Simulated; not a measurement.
# Cl2O2Sc2, r2SCAN: a self-consistent calculation at fixed positions

Program: an electronic-structure code (development build), plane waves with its own PAW datasets. The cell is a known structure type with other elements put in, at an estimated volume, with no exact symmetry. It was generated, and needn't be a real material.

## Input

Lengths are in Å, energies in eV and positions fractional. Keys for the starting density, mixing and convergence are left out.

```yaml
crystal:
  lattice:
    - [3.51137015, -0.03318819, 0.03051168]
    - [-0.03696279, 3.84559869, -0.08764712]
    - [0.07476494, -0.1928365, 8.64379935]
  atoms:
    - { symbol: Cl, position: [0.225892, 0.224443, 0.173051] }
    - { symbol: Cl, position: [0.753658, 0.733825, 0.828313] }
    - { symbol: O, position: [0.756801, 0.756652, 0.460233] }
    - { symbol: O, position: [0.209159, 0.254881, 0.525085] }
    - { symbol: Sc, position: [0.751541, 0.270279, 0.402291] }
    - { symbol: Sc, position: [0.253694, 0.786948, 0.610203] }
kpoints:
  mp_grid: { grid: [5, 5, 2], shift: [0.5, 0.5, 0.0] }
magnetization:
  spin_polarized: false
scf:
  occupations: { method: fermi_dirac }
  lower_state_search: "off"
hamiltonian:
  pseudopotentials: { kind: paw }
  xc: r2scan
basis:
  ecutwfc: 500
```

## Result

- Free energy: -7599.1560 eV per cell, -1266.5260 eV per atom (its zero depends on the PAW datasets)
- Energy extrapolated to zero smearing: -7599.1560 eV per cell
- Valence electrons: 48
- k-points at the start of the run: 26
- Spin: not polarised

Electrons near each atom are the smooth valence density's integral over a sphere (radii in Å: Cl 1.28, O 0.95, Sc 1.40). The spheres may overlap, only waves up to 11 Å⁻¹ are summed, and the values aren't ionic charges.

| Atom | Electrons |
|---|---|
| Cl 1 | 6.22 |
| Cl 2 | 6.22 |
| O 3 | 5.83 |
| O 4 | 5.85 |
| Sc 5 | 10.21 |
| Sc 6 | 9.81 |

Long-wave Fourier components of the smooth valence density, as its integral over the cell times exp(-iG·r), in electrons:

| h k l | d, Å | Re | Im |
|---|---|---|---|
| 0 0 1 | 8.636 | -21.1 | -0.02 |
| 0 0 2 | 4.318 | 8.20 | 0.60 |
| 0 1 0 | 3.842 | 1.06 | -0.12 |
| 0 1 -1 | 3.570 | 13.6 | 0.11 |
| 1 0 0 | 3.510 | 2.17 | 0.23 |
| 0 1 1 | 3.453 | -14.1 | 1.01 |
| 1 0 1 | 3.271 | 1.95 | -0.81 |
| 1 0 -1 | 3.233 | -4.02 | 0.07 |
| 0 1 -2 | 2.937 | -2.72 | 1.40 |
| 0 0 3 | 2.879 | -9.33 | -1.49 |
| 0 1 2 | 2.809 | 2.65 | -3.81 |
| 1 0 2 | 2.747 | -18.6 | 0.31 |
| 1 0 -2 | 2.702 | 20.0 | 1.09 |
| 1 -1 0 | 2.616 | 2.77 | -0.97 |

This state isn't known to be the ground state.
